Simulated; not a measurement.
# PbP, PBE: a self-consistent calculation at fixed positions

Program: an electronic-structure code (development build), plane waves with its own PAW datasets. The cell is a known structure type with other elements put in, at an estimated volume. It was generated, and needn't be a real material.

## Input

Lengths are in Å, energies in eV and positions fractional. Keys for the starting density, mixing and convergence are left out.

```yaml
crystal:
  lattice:
    - [0.0, 3.027551, 3.027551]
    - [3.027551, 0.0, 3.027551]
    - [3.027551, 3.027551, 0.0]
  atoms:
    - { symbol: Pb, position: [0.0, 0.0, 0.0] }
    - { symbol: P, position: [0.25, 0.25, 0.25] }
kpoints:
  mp_grid: { grid: [5, 5, 5], shift: [0.0, 0.0, 0.0] }
magnetization:
  spin_polarized: false
scf:
  occupations: { method: methfessel_paxton, width: 0.0856 }
  lower_state_search: "off"
hamiltonian:
  pseudopotentials: { kind: paw }
  xc: pbe
basis:
  ecutwfc: 420
```

## Result

- Free energy: -12661.1495 eV per cell, -6330.5747 eV per atom (its zero depends on the PAW datasets)
- Energy extrapolated to zero smearing: -12661.1489 eV per cell
- Valence electrons: 19
- k-points at the start of the run: 10
- Spin: not polarised

Electrons near each atom are the smooth valence density's integral over a sphere (radii in Å: Pb 1.40, P 1.39). The spheres may overlap, only waves up to 11 Å⁻¹ are summed, and the values aren't ionic charges.

| Atom | Electrons |
|---|---|
| Pb 1 | 12.15 |
| P 2 | 4.52 |

Long-wave Fourier components of the smooth valence density, as its integral over the cell times exp(-iG·r), in electrons:

| h k l | d, Å | Re | Im |
|---|---|---|---|
| 0 0 1 | 3.496 | 8.60 | -2.42 |
| 0 1 0 | 3.496 | 8.60 | -2.42 |
| 1 0 0 | 3.496 | 8.60 | -2.42 |
| 1 1 1 | 3.496 | 8.60 | 2.42 |
| 0 1 1 | 3.028 | 5.75 | 0.00 |
| 1 0 1 | 3.028 | 5.75 | 0.00 |
| 1 1 0 | 3.028 | 5.75 | 0.00 |
| 0 1 -1 | 2.141 | 5.31 | 0.00 |
| 1 0 -1 | 2.141 | 5.31 | 0.00 |
| 1 1 2 | 2.141 | 5.31 | 0.00 |
| 1 2 1 | 2.141 | 5.31 | 0.00 |
| 1 -1 0 | 2.141 | 5.31 | 0.00 |
| 2 1 1 | 2.141 | 5.31 | 0.00 |
| 0 1 2 | 1.826 | 3.55 | 0.06 |

This state isn't known to be the ground state.
